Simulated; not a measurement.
# Mn12, a composed functional: a self-consistent calculation at fixed positions

Program: an electronic-structure code (development build), plane waves with its own PAW datasets. The cell is a crystal's, with a point defect. It was generated, and needn't be a real material.

## Input

Lengths are in Å, energies in eV and positions fractional. Keys for the starting density, mixing and convergence are left out.

```yaml
crystal:
  lattice:
    - [-0.000567, 0.006505, 4.904898]
    - [4.336718, -4.343342, 2.446206]
    - [4.333995, 4.340052, -2.447207]
  atoms:
    - { symbol: Mn, position: [0.508484, 0.754409, 0.7774] }
    - { symbol: Mn, position: [0.27992, 0.224152, 0.785646] }
    - { symbol: Mn, position: [0.485586, 0.218168, 0.217885] }
    - { symbol: Mn, position: [0.720503, 0.772735, 0.221968] }
    - { symbol: Mn, position: [0.481946, 1.2e-05, 0.499309] }
    - { symbol: Mn, position: [0.515917, 0.471176, 0.993137] }
    - { symbol: Mn, position: [0.998455, 0.990218, 0.488554] }
    - { symbol: Mn, position: [0.987512, 0.495539, 0.991229] }
    - { symbol: Mn, position: [0.003493, 0.353411, 0.363065] }
    - { symbol: Mn, position: [0.359874, 0.655496, 0.348387] }
    - { symbol: Mn, position: [0.979965, 0.633651, 0.633173] }
    - { symbol: Mn, position: [0.632028, 0.370888, 0.643525] }
kpoints:
  mp_grid: { grid: [4, 3, 3], shift: [0.5, 0.5, 0.5] }
magnetization:
  spin_polarized: false
scf:
  occupations: { method: fermi_dirac }
  lower_state_search: "off"
hamiltonian:
  pseudopotentials: { kind: paw }
  xc:
    exchange: { pbe: { weight: 1.0, kappa: 1.246, mu: 0.1809 } }
    correlation: pbe
basis:
  ecutwfc: 420
```

## Result

- Free energy: -46643.4929 eV per cell, -3886.9577 eV per atom (its zero depends on the PAW datasets)
- Energy extrapolated to zero smearing: -46643.1118 eV per cell
- Valence electrons: 180
- k-points at the start of the run: 18
- Spin: not polarised

Electrons near each atom are the smooth valence density's integral over a sphere (radii in Å: Mn 1.40). The spheres may overlap, only waves up to 11 Å⁻¹ are summed, and the values aren't ionic charges.

| Atom | Electrons |
|---|---|
| Mn 1 | 14.59 |
| Mn 2 | 14.58 |
| Mn 3 | 14.52 |
| Mn 4 | 14.54 |
| Mn 5 | 14.77 |
| Mn 6 | 14.84 |
| Mn 7 | 14.71 |
| Mn 8 | 14.85 |
| Mn 9 | 14.47 |
| Mn 10 | 14.45 |
| Mn 11 | 14.48 |
| Mn 12 | 14.49 |

Long-wave Fourier components of the smooth valence density, as its integral over the cell times exp(-iG·r), in electrons:

| h k l | d, Å | Re | Im |
|---|---|---|---|
| 0 1 0 | 6.140 | -26.8 | -0.98 |
| 0 0 1 | 6.136 | -23.7 | -0.38 |
| 0 1 -1 | 4.345 | -29.3 | 1.18 |
| 0 1 1 | 4.335 | -27.0 | -9.90 |
| 1 0 0 | 4.276 | -20.5 | 1.36 |
| 1 0 -1 | 4.270 | -17.5 | 3.01 |
| 1 1 0 | 4.269 | -21.3 | -4.51 |
| 1 1 -1 | 4.267 | -17.9 | 2.00 |
| 0 2 0 | 3.070 | -7.20 | 2.15 |
| 0 0 2 | 3.068 | -5.39 | 3.74 |
| 1 -1 0 | 3.049 | 2.96 | -5.88 |
| 1 0 1 | 3.048 | -5.24 | 0.56 |
| 1 -1 -1 | 3.045 | -1.95 | -3.78 |
| 1 1 1 | 3.044 | -0.16 | 2.05 |

This state isn't known to be the ground state.
